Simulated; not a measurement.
# CsEuCl3, PBE: a self-consistent calculation at fixed positions

Program: an electronic-structure code (development build), plane waves with its own PAW datasets. The cell is strained, with displaced atoms. It was generated, and needn't be a real material.

## Input

Lengths are in Å, energies in eV and positions fractional. Keys for the starting density, mixing and convergence are left out.

```yaml
crystal:
  lattice:
    - [5.610595, 0.006651, 0.007127]
    - [0.006651, 5.637472, -0.005832]
    - [0.007167, -0.005864, 5.67893]
  atoms:
    - { symbol: Cs, position: [0.041479, 0.013929, 0.021044] }
    - { symbol: Eu, position: [0.421912, 0.492881, 0.530984] }
    - { symbol: Cl, position: [0.531983, 0.467014, 0.971893] }
    - { symbol: Cl, position: [0.967865, 0.525399, 0.470676] }
    - { symbol: Cl, position: [0.495205, 0.954599, 0.472136] }
kpoints:
  mp_grid: { grid: [3, 3, 3], shift: [0.0, 0.0, 0.0] }
magnetization:
  spin_polarized: false
scf:
  occupations: { method: fermi_dirac }
  lower_state_search: "off"
hamiltonian:
  pseudopotentials: { kind: paw }
  xc: pbe
basis:
  ecutwfc: 420
```

## Result

- Free energy: -17679.3808 eV per cell, -3535.8762 eV per atom (its zero depends on the PAW datasets)
- Energy extrapolated to zero smearing: -17678.9164 eV per cell
- Valence electrons: 47
- k-points at the start of the run: 14
- Spin: not polarised

Electrons near each atom are the smooth valence density's integral over a sphere (radii in Å: Cs 1.40, Eu 1.40, Cl 1.28). The spheres may overlap, only waves up to 11 Å⁻¹ are summed, and the values aren't ionic charges.

| Atom | Electrons |
|---|---|
| Cs 1 | 6.67 |
| Eu 2 | 14.86 |
| Cl 3 | 6.25 |
| Cl 4 | 6.26 |
| Cl 5 | 6.24 |

Long-wave Fourier components of the smooth valence density, as its integral over the cell times exp(-iG·r), in electrons:

| h k l | d, Å | Re | Im |
|---|---|---|---|
| 0 0 1 | 5.679 | -13.2 | 0.81 |
| 0 1 0 | 5.638 | -13.6 | 0.24 |
| 1 0 0 | 5.611 | -12.1 | -5.99 |
| 0 1 -1 | 4.005 | 11.1 | 0.72 |
| 0 1 1 | 3.997 | 12.3 | -6.71 |
| 1 0 1 | 3.996 | 11.0 | 0.97 |
| 1 0 -1 | 3.986 | 9.26 | 8.03 |
| 1 1 0 | 3.982 | 9.97 | 2.83 |
| 1 -1 0 | 3.972 | 10.5 | 1.97 |
| 1 1 1 | 3.261 | 4.50 | -1.61 |
| 1 -1 1 | 3.260 | 4.47 | -2.82 |
| 1 1 -1 | 3.260 | 7.38 | -8.42 |
| 1 -1 -1 | 3.250 | 5.88 | -9.58 |
| 0 0 2 | 2.840 | 20.3 | -0.79 |

This state isn't known to be the ground state.
